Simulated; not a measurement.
# Si4Hf4Pt4, a composed functional: a self-consistent calculation at fixed positions

Program: an electronic-structure code (development build), plane waves with its own PAW datasets. The cell matches entry 1522277 of the Crystallography Open Database, at 1.044 times its volume per atom.

## Input

Lengths are in Å, energies in eV and positions fractional. Keys for the starting density, mixing and convergence are left out.

```yaml
crystal:
  lattice:
    - [6.64255547, 0.0, 0.0]
    - [0.0, 3.93847044, 0.0]
    - [0.0, 0.0, 7.61322666]
  atoms:
    - { symbol: Si, position: [0.7573, 0.25, 0.6223] }
    - { symbol: Si, position: [0.7427, 0.75, 0.1223] }
    - { symbol: Si, position: [0.2573, 0.25, 0.8777] }
    - { symbol: Si, position: [0.2427, 0.75, 0.3777] }
    - { symbol: Hf, position: [0.0257, 0.25, 0.1779] }
    - { symbol: Hf, position: [0.4743, 0.75, 0.6779] }
    - { symbol: Hf, position: [0.5257, 0.25, 0.3221] }
    - { symbol: Hf, position: [0.9743, 0.75, 0.8221] }
    - { symbol: Pt, position: [0.1448, 0.25, 0.5631] }
    - { symbol: Pt, position: [0.3552, 0.75, 0.0631] }
    - { symbol: Pt, position: [0.6448, 0.25, 0.9369] }
    - { symbol: Pt, position: [0.8552, 0.75, 0.4369] }
kpoints:
  mp_grid: { grid: [3, 5, 3], shift: [0.5, 0.5, 0.0] }
magnetization:
  spin_polarized: false
scf:
  occupations: { method: methfessel_paxton, width: 0.0259 }
hamiltonian:
  pseudopotentials: { kind: paw }
  xc: { exchange: { slater: 0.22, pbe: 0.78 }, correlation: lyp }
basis:
  ecutwfc: 420
```

## Result

- Free energy: -114780.9937 eV per cell, -9565.0828 eV per atom (its zero depends on the PAW datasets)
- Energy extrapolated to zero smearing: -114780.9937 eV per cell
- Valence electrons: 192
- k-points at the start of the run: 12
- Spin: not polarised

Electrons near each atom are the smooth valence density's integral over a sphere (radii in Å: Si 1.40, Hf 1.40, Pt 1.40). The spheres may overlap, only waves up to 11 Å⁻¹ are summed, and the values aren't ionic charges.

| Atom | Electrons |
|---|---|
| Si 1 | 3.82 |
| Si 2 | 3.82 |
| Si 3 | 3.82 |
| Si 4 | 3.82 |
| Hf 5 | 23.98 |
| Hf 6 | 23.98 |
| Hf 7 | 23.98 |
| Hf 8 | 23.98 |
| Pt 9 | 17.21 |
| Pt 10 | 17.21 |
| Pt 11 | 17.21 |
| Pt 12 | 17.21 |

Long-wave Fourier components of the smooth valence density, as its integral over the cell times exp(-iG·r), in electrons:

| h k l | d, Å | Re | Im |
|---|---|---|---|
| 1 0 1 | 5.005 | 4.26 | 0.00 |
| 1 0 -1 | 5.005 | 4.26 | 0.00 |
| 0 0 2 | 3.807 | -12.1 | 0.00 |
| 0 1 1 | 3.498 | -44.9 | 0.00 |
| 0 1 -1 | 3.498 | 44.9 | 0.00 |
| 2 0 0 | 3.321 | 52.8 | 0.00 |
| 1 0 2 | 3.303 | -30.2 | 0.00 |
| 1 0 -2 | 3.303 | 30.2 | 0.00 |
| 1 1 1 | 3.095 | 24.1 | 0.00 |
| 1 1 -1 | 3.095 | 24.1 | 0.00 |
| 1 -1 1 | 3.095 | -24.1 | 0.00 |
| 1 -1 -1 | 3.095 | -24.1 | 0.00 |
| 2 0 1 | 3.044 | -3.73 | 0.00 |
| 2 0 -1 | 3.044 | 3.73 | 0.00 |

This state isn't known to be the ground state.
